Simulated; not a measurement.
# Sc4H2MgB2, PBE: a self-consistent calculation at fixed positions

Program: an electronic-structure code (development build), plane waves with its own PAW datasets. The cell is a stack of two films. It was generated, and needn't be a real material.

## Input

Lengths are in Å, energies in eV and positions fractional. Keys for the starting density, mixing and convergence are left out.

```yaml
crystal:
  lattice:
    - [2.981757, 0.149635, 0.025248]
    - [1.620466, 2.842742, -0.026065]
    - [0.077401, -0.136953, 9.471652]
  atoms:
    - { symbol: Sc, position: [0.346299, 0.34014, 0.033758] }
    - { symbol: Sc, position: [0.661864, 0.682339, 0.337595] }
    - { symbol: Sc, position: [0.011579, 0.003272, 0.183917] }
    - { symbol: Sc, position: [0.348316, 0.330395, 0.486837] }
    - { symbol: H, position: [0.341032, 0.324533, 0.26073] }
    - { symbol: H, position: [0.680573, 0.659373, 0.559771] }
    - { symbol: Mg, position: [0.443826, 0.32753, 0.703614] }
    - { symbol: B, position: [0.79169, 0.65636, 0.865649] }
    - { symbol: B, position: [0.120525, 0.987106, 0.867662] }
kpoints:
  mp_grid: { grid: [7, 6, 2], shift: [0.5, 0.0, 0.0] }
magnetization:
  spin_polarized: false
scf:
  occupations: { method: fermi_dirac }
  lower_state_search: "off"
hamiltonian:
  pseudopotentials: { kind: paw }
  xc: pbe
basis:
  ecutwfc: 420
```

## Result

- Free energy: -10798.3257 eV per cell, -1199.8140 eV per atom (its zero depends on the PAW datasets)
- Energy extrapolated to zero smearing: -10798.2447 eV per cell
- Valence electrons: 62
- k-points at the start of the run: 44
- Spin: not polarised

Electrons near each atom are the smooth valence density's integral over a sphere (radii in Å: Sc 1.40, H 0.66, Mg 1.40, B 1.15). The spheres may overlap, only waves up to 11 Å⁻¹ are summed, and the values aren't ionic charges.

| Atom | Electrons |
|---|---|
| Sc 1 | 10.80 |
| Sc 2 | 11.32 |
| Sc 3 | 11.28 |
| Sc 4 | 10.87 |
| H 5 | 0.84 |
| H 6 | 0.76 |
| Mg 7 | 9.79 |
| B 8 | 3.40 |
| B 9 | 3.36 |

Long-wave Fourier components of the smooth valence density, as its integral over the cell times exp(-iG·r), in electrons:

| h k l | d, Å | Re | Im |
|---|---|---|---|
| 0 0 1 | 9.468 | -1.40 | -8.61 |
| 0 0 2 | 4.734 | -1.08 | -1.39 |
| 0 0 3 | 3.156 | 2.07 | -5.57 |
| 0 1 0 | 2.757 | -5.81 | -9.77 |
| 1 1 0 | 2.729 | -2.23 | 10.8 |
| 0 1 -1 | 2.668 | -2.16 | 4.35 |
| 0 1 1 | 2.626 | 11.9 | -5.38 |
| 1 1 1 | 2.624 | -3.66 | -0.86 |
| 1 1 -1 | 2.620 | 12.0 | 1.03 |
| 1 0 0 | 2.515 | -9.24 | -6.47 |
| 1 0 1 | 2.449 | 9.82 | -8.55 |
| 0 1 -2 | 2.414 | 3.86 | -2.39 |
| 1 0 -1 | 2.414 | 2.71 | 4.28 |
| 0 0 4 | 2.367 | 6.08 | 3.50 |

This state isn't known to be the ground state.
